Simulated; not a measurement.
# Lu2Bi2O8, r2SCAN with spin-orbit coupling: a self-consistent calculation at fixed positions

Program: an electronic-structure code (development build), plane waves with its own PAW datasets. The cell is a known structure type with other elements put in, then strained and with its atoms displaced. It was generated, and needn't be a real material.

## Input

Lengths are in Å, energies in eV and positions fractional. Keys for the starting density, mixing and convergence are left out.

```yaml
crystal:
  lattice:
    - [-4.045693, 3.912814, 3.55999]
    - [3.849943, -3.808827, 3.220272]
    - [3.884015, 3.64715, -3.442132]
  atoms:
    - { symbol: Lu, position: [0.991292, 1.0e-06, 0.985895] }
    - { symbol: Lu, position: [0.746242, 0.25941, 0.506047] }
    - { symbol: Bi, position: [0.509814, 0.509292, 0.999238] }
    - { symbol: Bi, position: [0.238373, 0.73731, 0.490879] }
    - { symbol: O, position: [0.509858, 0.328217, 0.185034] }
    - { symbol: O, position: [0.080277, 0.397552, 0.315166] }
    - { symbol: O, position: [0.158561, 0.339499, 0.827231] }
    - { symbol: O, position: [0.070585, 0.76278, 0.675601] }
    - { symbol: O, position: [0.243195, 0.927395, 0.328436] }
    - { symbol: O, position: [0.677703, 0.492226, 0.830818] }
    - { symbol: O, position: [0.603012, 0.917735, 0.69162] }
    - { symbol: O, position: [0.660006, 0.837295, 0.172131] }
kpoints:
  mp_grid: { grid: [4, 4, 4], shift: [0.5, 0.5, 0.0] }
magnetization:
  noncollinear: true
  spin_orbit: true
scf:
  occupations: { method: gaussian, width: 0.2833 }
hamiltonian:
  pseudopotentials: { kind: paw_fr }
  xc: r2scan
basis:
  ecutwfc: 500
```

## Result

- Free energy: -58733.6816 eV per cell, -4894.4735 eV per atom (its zero depends on the PAW datasets)
- Energy extrapolated to zero smearing: -58733.6816 eV per cell
- Valence electrons: 128
- k-points at the start of the run: 32
- Spin: spinor wavefunctions, with every site's spin moment under 0.01 μB

Electrons near each atom are the smooth valence density's integral over a sphere (radii in Å: Lu 1.40, Bi 1.40, O 0.95). The spheres may overlap, only waves up to 11 Å⁻¹ are summed, and the values aren't ionic charges.

| Atom | Electrons |
|---|---|
| Lu 1 | 22.48 |
| Lu 2 | 22.45 |
| Bi 3 | 15.00 |
| Bi 4 | 14.63 |
| O 5 | 5.81 |
| O 6 | 5.93 |
| O 7 | 5.82 |
| O 8 | 5.75 |
| O 9 | 5.87 |
| O 10 | 5.83 |
| O 11 | 5.76 |
| O 12 | 6.01 |

Long-wave Fourier components of the smooth valence density, as its integral over the cell times exp(-iG·r), in electrons:

| h k l | d, Å | Re | Im |
|---|---|---|---|
| 1 -1 0 | 5.513 | 0.69 | -0.82 |
| 0 0 1 | 5.291 | 0.76 | 2.03 |
| 1 0 -1 | 5.239 | 8.95 | -7.52 |
| 1 0 0 | 5.116 | 7.83 | 9.77 |
| 0 1 -1 | 4.970 | 8.50 | 6.31 |
| 0 1 0 | 4.953 | 5.31 | -6.90 |
| 1 -1 -1 | 3.860 | 64.9 | 2.10 |
| 1 -1 1 | 3.776 | 63.8 | 5.04 |
| 1 1 -1 | 3.385 | 0.23 | -2.58 |
| 2 -1 -1 | 3.191 | -1.30 | 2.17 |
| 2 -1 0 | 3.139 | 3.48 | -0.16 |
| 1 0 -2 | 3.070 | -0.08 | 0.52 |
| 1 -2 0 | 3.027 | 5.25 | -2.48 |
| 1 -2 1 | 3.010 | -0.24 | 4.22 |

This state isn't known to be the ground state.
